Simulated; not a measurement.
# MoF6CuSr2, PBE +U: a self-consistent calculation at fixed positions

Program: an electronic-structure code (development build), plane waves with its own PAW datasets. The cell is a known structure type with other elements put in, then strained and with its atoms displaced. It was generated, and needn't be a real material.

## Input

Lengths are in Å, energies in eV and positions fractional. Keys for the starting density, mixing and convergence are left out.

```yaml
crystal:
  lattice:
    - [0.061291, 3.994892, 4.092813]
    - [4.215107, -0.059203, 4.213306]
    - [4.071086, 3.971363, 0.084819]
  atoms:
    - { symbol: Mo, position: [0.995803, 0.988805, 0.998593], spin: 2.0 }
    - { symbol: F, position: [0.752126, 0.240958, 0.265205] }
    - { symbol: F, position: [0.257121, 0.755322, 0.244477] }
    - { symbol: F, position: [0.251268, 0.761833, 0.741596] }
    - { symbol: F, position: [0.760172, 0.254783, 0.732528] }
    - { symbol: F, position: [0.258584, 0.24686, 0.760202] }
    - { symbol: F, position: [0.760064, 0.741099, 0.252433] }
    - { symbol: Cu, position: [0.493362, 0.499395, 0.507193], spin: 1.0 }
    - { symbol: Sr, position: [0.260348, 0.251076, 0.234061] }
    - { symbol: Sr, position: [0.745973, 0.740966, 0.764203] }
kpoints:
  mp_grid: { grid: [4, 4, 4], shift: [0.5, 0.0, 0.0] }
magnetization:
  spin_polarized: true
scf:
  occupations: { method: fermi_dirac }
hamiltonian:
  pseudopotentials: { kind: paw }
  xc: pbe
  hubbard:
    projectors: all-electron-ortho-atomic
    sites:
      - { species: Cu, l: d, u: 2.95, j: 0.89 }
      - { species: Mo, l: d, u: 1.7, j: 0.84 }
    double_counting: amf
basis:
  ecutwfc: 420
```

## Result

- Free energy: -23522.8511 eV per cell, -2352.2851 eV per atom (its zero depends on the PAW datasets)
- Energy extrapolated to zero smearing: -23522.8001 eV per cell
- Valence electrons: 95
- k-points at the start of the run: 32
- Spin: collinear
- Total spin moment of the cell: about 0.2 μB

Electrons near each atom are the smooth valence density's integral over a sphere (radii in Å: Mo 1.40, F 0.96, Cu 1.40, Sr 1.40). The spheres may overlap, only waves up to 11 Å⁻¹ are summed, and the values aren't ionic charges. The spin moments are the program's own, from other spheres that don't overlap.

| Atom | Electrons | Spin moment, μB |
|---|---|---|
| Mo 1 | 13.22 | 0.07 |
| F 2 | 6.74 | 0.00 |
| F 3 | 6.76 | 0.00 |
| F 4 | 6.78 | 0.00 |
| F 5 | 6.77 | 0.00 |
| F 6 | 6.74 | 0.00 |
| F 7 | 6.77 | 0.00 |
| Cu 8 | 19.04 | 0.00 |
| Sr 9 | 7.96 | 0.00 |
| Sr 10 | 7.95 | 0.01 |

Long-wave Fourier components of the smooth valence density, as its integral over the cell times exp(-iG·r), in electrons:

| h k l | d, Å | Re | Im |
|---|---|---|---|
| 0 1 0 | 4.831 | -5.88 | 0.64 |
| 1 1 1 | 4.738 | -7.42 | 1.17 |
| 1 0 0 | 4.648 | -6.56 | -0.40 |
| 0 0 1 | 4.612 | -5.94 | 0.82 |
| 0 1 1 | 4.108 | 26.2 | 0.57 |
| 1 1 0 | 4.107 | 26.2 | 0.62 |
| 1 0 1 | 4.012 | 26.2 | -1.33 |
| 1 2 1 | 2.979 | 20.6 | 2.04 |
| 1 -1 0 | 2.899 | 20.0 | -0.94 |
| 0 1 -1 | 2.881 | 20.0 | 1.75 |
| 2 1 1 | 2.858 | 19.7 | 2.96 |
| 1 1 2 | 2.842 | 19.7 | -0.68 |
| 1 0 -1 | 2.835 | 19.4 | -0.09 |
| 0 2 1 | 2.522 | -8.15 | 1.46 |

This state isn't known to be the ground state.
